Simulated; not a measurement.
# Ir2Cl4, a composed functional: a self-consistent calculation at fixed positions

Program: an electronic-structure code (development build), plane waves with its own PAW datasets. The cell is a known structure type with other elements put in, at an estimated volume. It was generated, and needn't be a real material.

## Input

Lengths are in Å, energies in eV and positions fractional. Keys for the starting density, mixing and convergence are left out.

```yaml
crystal:
  lattice:
    - [5.995289, 0.0, 0.0]
    - [0.0, 5.995289, 0.0]
    - [0.0, 0.0, 4.062878]
  atoms:
    - { symbol: Ir, position: [0.0, 0.0, 0.0], spin: 1.0 }
    - { symbol: Ir, position: [0.5, 0.5, 0.5], spin: 1.0 }
    - { symbol: Cl, position: [0.30341, 0.30341, 0.0] }
    - { symbol: Cl, position: [0.19659, 0.80341, 0.5] }
    - { symbol: Cl, position: [0.69659, 0.69659, 0.0] }
    - { symbol: Cl, position: [0.80341, 0.19659, 0.5] }
kpoints:
  mp_grid: { grid: [3, 3, 5], shift: [0, 0, 0] }
magnetization:
  spin_polarized: true
scf:
  occupations: { method: fermi_dirac }
hamiltonian:
  pseudopotentials: { kind: paw }
  xc: { preset: r2scan0, exx: 0.087 }
basis:
  ecutwfc: 500
```

## Result

- Free energy: -28228.2421 eV per cell, -4704.7070 eV per atom (its zero depends on the PAW datasets)
- Energy extrapolated to zero smearing: -28228.2180 eV per cell
- Valence electrons: 62
- k-points at the start of the run: 9
- Spin: collinear
- Total spin moment of the cell: about 2.0 μB

Electrons near each atom are the smooth valence density's integral over a sphere (radii in Å: Ir 1.40, Cl 1.28). The spheres may overlap, only waves up to 11 Å⁻¹ are summed, and the values aren't ionic charges. The spin moments are the program's own, from other spheres that don't overlap.

| Atom | Electrons | Spin moment, μB |
|---|---|---|
| Ir 1 | 15.47 | 0.85 |
| Ir 2 | 15.47 | 0.85 |
| Cl 3 | 6.17 | 0.01 |
| Cl 4 | 6.17 | 0.01 |
| Cl 5 | 6.17 | 0.01 |
| Cl 6 | 6.17 | 0.01 |

Long-wave Fourier components of the smooth valence density, as its integral over the cell times exp(-iG·r), in electrons:

| h k l | d, Å | Re | Im |
|---|---|---|---|
| 1 1 0 | 4.239 | 27.3 | 0.00 |
| 1 -1 0 | 4.239 | 27.3 | 0.00 |
| 0 1 1 | 3.363 | 16.6 | 0.00 |
| 0 1 -1 | 3.363 | 16.6 | 0.00 |
| 1 0 1 | 3.363 | 16.6 | 0.00 |
| 1 0 -1 | 3.363 | 16.6 | 0.00 |
| 0 2 0 | 2.998 | 9.14 | 0.00 |
| 2 0 0 | 2.998 | 9.14 | 0.00 |
| 1 1 1 | 2.933 | -11.9 | 0.00 |
| 1 1 -1 | 2.933 | -11.9 | 0.00 |
| 1 -1 1 | 2.933 | 11.9 | 0.00 |
| 1 -1 -1 | 2.933 | 11.9 | 0.00 |
| 1 2 0 | 2.681 | 6.78 | 0.00 |
| 1 -2 0 | 2.681 | -6.78 | 0.00 |

This state isn't known to be the ground state.
